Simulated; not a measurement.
# Cd3As2, a composed functional: a self-consistent calculation at fixed positions

Program: an electronic-structure code (development build), plane waves with its own PAW datasets. The cell is a known structure type with other elements put in, at an estimated volume. It was generated, and needn't be a real material.

## Input

Lengths are in Å, energies in eV and positions fractional. Keys for the starting density, mixing and convergence are left out.

```yaml
crystal:
  lattice:
    - [2.288986, 3.964637, 0.0]
    - [-2.288986, 3.964637, 0.0]
    - [0.0, 0.0, 7.23414]
  atoms:
    - { symbol: Cd, position: [0.0, 0.0, 0.0] }
    - { symbol: As, position: [0.3333, 0.3333, 0.235] }
    - { symbol: As, position: [0.6666, 0.6667, 0.765] }
    - { symbol: Cd, position: [0.3333, 0.3333, 0.635] }
    - { symbol: Cd, position: [0.6666, 0.6667, 0.365] }
kpoints:
  mp_grid: { grid: [3, 3, 2], shift: [0, 0, 0] }
magnetization:
  spin_polarized: false
scf:
  occupations: { method: fermi_dirac }
hamiltonian:
  pseudopotentials: { kind: paw }
  xc:
    exchange: pbe
    correlation: pbe
    exx: { coeff: 0.167, omega: 0.161 }
basis:
  ecutwfc: 420
```

## Result

The hybrid ran on the mesh above. Its free energy and density were then corrected to a 5×5×3 mesh, by adding the change that a PBE run showed between the two meshes.

- Free energy: -34484.5130 eV per cell, -6896.9026 eV per atom (its zero depends on the PAW datasets)
- Valence electrons: 90
- k-points at the start of the run: 8
- Spin: not polarised

Electrons near each atom are the smooth valence density's integral over a sphere (radii in Å: Cd 1.40, As 1.40). The spheres may overlap, only waves up to 11 Å⁻¹ are summed, and the values aren't ionic charges.

| Atom | Electrons |
|---|---|
| Cd 1 | 18.47 |
| As 2 | 13.93 |
| As 3 | 13.93 |
| Cd 4 | 18.65 |
| Cd 5 | 18.65 |

Long-wave Fourier components of the smooth valence density, as the integral over the cell of the density times exp(-iG·r), in electrons:

| h k l | d, Å | Re | Im |
|---|---|---|---|
| 0 0 1 | 7.234 | -3.35 | 0.00 |
| 0 1 0 | 3.965 | -11.8 | 0.00 |
| 1 0 0 | 3.965 | -11.8 | -0.01 |
| 1 1 0 | 3.965 | -11.8 | -0.01 |
| 0 0 2 | 3.617 | -10.9 | 0.00 |
| 0 1 1 | 3.477 | 23.4 | 0.00 |
| 0 1 -1 | 3.477 | 23.2 | 0.00 |
| 1 0 1 | 3.477 | 23.4 | 0.00 |
| 1 0 -1 | 3.477 | 23.2 | 0.00 |
| 1 1 1 | 3.477 | 23.2 | 0.00 |
| 1 1 -1 | 3.477 | 23.4 | 0.00 |
| 0 1 2 | 2.672 | -1.27 | 0.00 |
| 0 1 -2 | 2.672 | 47.2 | 0.00 |
| 1 0 2 | 2.672 | -1.26 | 0.00 |

This state isn't known to be the ground state.
